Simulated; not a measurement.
# Ca2Ti2Si2O10, r2SCAN: a self-consistent calculation at fixed positions

Program: an electronic-structure code (development build), plane waves with its own PAW datasets. The cell is disordered. It was generated, and needn't be a real material.

## Input

Lengths are in Å, energies in eV and positions fractional. Keys for the starting density, mixing and convergence are left out.

```yaml
crystal:
  lattice:
    - [5.391938, 0.616282, 0.727055]
    - [0.388239, 7.644786, -0.299332]
    - [-0.972993, 0.276347, 4.455658]
  atoms:
    - { symbol: Ca, position: [0.672158, 0.192067, 0.129233] }
    - { symbol: Ca, position: [0.583698, 0.468503, 0.617574] }
    - { symbol: Ti, position: [0.671236, 0.814735, 0.363507] }
    - { symbol: Ti, position: [0.176442, 0.786772, 0.547711] }
    - { symbol: Si, position: [0.490309, 0.926907, 0.855728] }
    - { symbol: Si, position: [0.354381, 0.640393, 0.070108] }
    - { symbol: O, position: [0.053094, 0.091453, 0.434825] }
    - { symbol: O, position: [0.894706, 0.89121, 0.967227] }
    - { symbol: O, position: [0.01529, 0.571573, 0.261948] }
    - { symbol: O, position: [0.222782, 0.383482, 0.180846] }
    - { symbol: O, position: [0.027057, 0.385933, 0.493843] }
    - { symbol: O, position: [0.110124, 0.195783, 0.04711] }
    - { symbol: O, position: [0.925456, 0.21962, 0.713746] }
    - { symbol: O, position: [0.245807, 0.217367, 0.715984] }
    - { symbol: O, position: [0.367631, 0.063342, 0.399139] }
    - { symbol: O, position: [0.673038, 0.083007, 0.627897] }
kpoints:
  mp_grid: { grid: [4, 3, 4], shift: [0.0, 0.5, 0.0] }
magnetization:
  spin_polarized: false
scf:
  occupations: { method: fermi_dirac, width: 0.0158 }
  lower_state_search: "off"
hamiltonian:
  pseudopotentials: { kind: paw }
  xc: r2scan
basis:
  ecutwfc: 500
```

## Result

- Free energy: -15582.7692 eV per cell, -973.9231 eV per atom (its zero depends on the PAW datasets)
- Energy extrapolated to zero smearing: -15582.7652 eV per cell
- Valence electrons: 112
- k-points at the start of the run: 26
- Spin: not polarised

Electrons near each atom are the smooth valence density's integral over a sphere (radii in Å: Ca 1.40, Ti 1.40, Si 1.40, O 0.95). The spheres may overlap, only waves up to 11 Å⁻¹ are summed, and the values aren't ionic charges.

| Atom | Electrons |
|---|---|
| Ca 1 | 8.60 |
| Ca 2 | 8.54 |
| Ti 3 | 10.85 |
| Ti 4 | 10.76 |
| Si 5 | 3.51 |
| Si 6 | 3.37 |
| O 7 | 5.49 |
| O 8 | 5.49 |
| O 9 | 5.50 |
| O 10 | 5.46 |
| O 11 | 5.44 |
| O 12 | 5.40 |
| O 13 | 5.52 |
| O 14 | 5.44 |
| O 15 | 5.50 |
| O 16 | 5.61 |

Long-wave Fourier components of the smooth valence density, as the integral over the cell of the density times exp(-iG·r), in electrons:

| h k l | d, Å | Re | Im |
|---|---|---|---|
| 0 1 0 | 7.563 | 12.1 | -11.6 |
| 1 0 0 | 5.392 | 8.85 | -2.29 |
| 1 1 0 | 4.761 | -4.77 | 0.57 |
| 0 0 1 | 4.556 | -19.9 | -5.77 |
| 1 -1 0 | 4.095 | 1.37 | 10.7 |
| 0 1 1 | 3.943 | 5.20 | -4.03 |
| 0 1 -1 | 3.863 | -6.42 | -8.77 |
| 0 2 0 | 3.782 | -11.1 | -0.63 |
| 1 0 -1 | 3.618 | 1.25 | 4.92 |
| 1 1 -1 | 3.381 | -5.31 | -6.10 |
| 1 0 1 | 3.356 | 0.84 | 1.98 |
| 1 2 0 | 3.356 | -8.82 | 4.19 |
| 1 1 1 | 3.208 | 5.07 | 24.7 |
| 1 -1 -1 | 3.158 | 2.48 | 2.12 |

This state isn't known to be the ground state.
